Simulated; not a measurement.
# Li2Co2F8, r2SCAN: a self-consistent calculation at fixed positions

Program: an electronic-structure code (development build), plane waves with its own PAW datasets. The cell is strained, with displaced atoms. It was generated, and needn't be a real material.

## Input

Lengths are in Å, energies in eV and positions fractional. Keys for the starting density, mixing and convergence are left out.

```yaml
crystal:
  lattice:
    - [5.371809, 0.008159, 0.000175]
    - [0.006982, 4.584323, 0.008359]
    - [-2.249297, 0.005667, 4.98422]
  atoms:
    - { symbol: Li, position: [0.494681, 0.478632, 0.994392] }
    - { symbol: Li, position: [0.504821, 0.986174, 0.508501] }
    - { symbol: Co, position: [0.9961, 2.3e-05, 6.8e-05] }
    - { symbol: Co, position: [0.999942, 0.470783, 0.496201] }
    - { symbol: F, position: [0.862062, 0.785213, 0.662353] }
    - { symbol: F, position: [0.140016, 0.332006, 0.831246] }
    - { symbol: F, position: [0.140807, 0.185699, 0.340458] }
    - { symbol: F, position: [0.853384, 0.704826, 0.17822] }
    - { symbol: F, position: [0.336518, 0.692899, 0.615122] }
    - { symbol: F, position: [0.680174, 0.158612, 0.878631] }
    - { symbol: F, position: [0.684433, 0.313189, 0.385613] }
    - { symbol: F, position: [0.32795, 0.804373, 0.130069] }
kpoints:
  mp_grid: { grid: [4, 4, 4], shift: [0.5, 0.0, 0.5] }
magnetization:
  spin_polarized: false
scf:
  occupations: { method: fermi_dirac }
  lower_state_search: "off"
hamiltonian:
  pseudopotentials: { kind: paw }
  xc: r2scan
basis:
  ecutwfc: 500
```

## Result

- Free energy: -17156.7916 eV per cell, -1429.7326 eV per atom (its zero depends on the PAW datasets)
- Energy extrapolated to zero smearing: -17156.7847 eV per cell
- Valence electrons: 96
- k-points at the start of the run: 32
- Spin: not polarised

Electrons near each atom are the smooth valence density's integral over a sphere (radii in Å: Li 1.40, Co 1.39, F 0.96). The spheres may overlap, only waves up to 11 Å⁻¹ are summed, and the values aren't ionic charges.

| Atom | Electrons |
|---|---|
| Li 1 | 3.46 |
| Li 2 | 3.71 |
| Co 3 | 17.57 |
| Co 4 | 17.96 |
| F 5 | 6.71 |
| F 6 | 6.76 |
| F 7 | 6.74 |
| F 8 | 6.72 |
| F 9 | 6.73 |
| F 10 | 6.82 |
| F 11 | 6.80 |
| F 12 | 6.74 |

Long-wave Fourier components of the smooth valence density, as the integral over the cell of the density times exp(-iG·r), in electrons:

| h k l | d, Å | Re | Im |
|---|---|---|---|
| 0 0 1 | 4.984 | -1.52 | -0.48 |
| 1 0 0 | 4.896 | 29.0 | 0.95 |
| 0 1 0 | 4.584 | 0.14 | -0.91 |
| 1 0 -1 | 4.552 | -0.20 | 0.70 |
| 0 1 1 | 3.380 | 25.0 | 1.32 |
| 0 1 -1 | 3.368 | 24.4 | 2.62 |
| 1 1 0 | 3.354 | 1.64 | -1.65 |
| 1 -1 0 | 3.339 | -2.90 | 4.43 |
| 1 1 -1 | 3.231 | 34.5 | 6.42 |
| 1 -1 -1 | 3.229 | 34.2 | 0.40 |
| 1 0 1 | 2.940 | -0.31 | -0.34 |
| 1 0 -2 | 2.719 | 17.5 | -1.51 |
| 2 0 -1 | 2.676 | -0.67 | -0.92 |
| 0 0 2 | 2.492 | 17.1 | 0.87 |

This state isn't known to be the ground state. Spin polarisation was switched off, and a magnetic state may lie much lower.
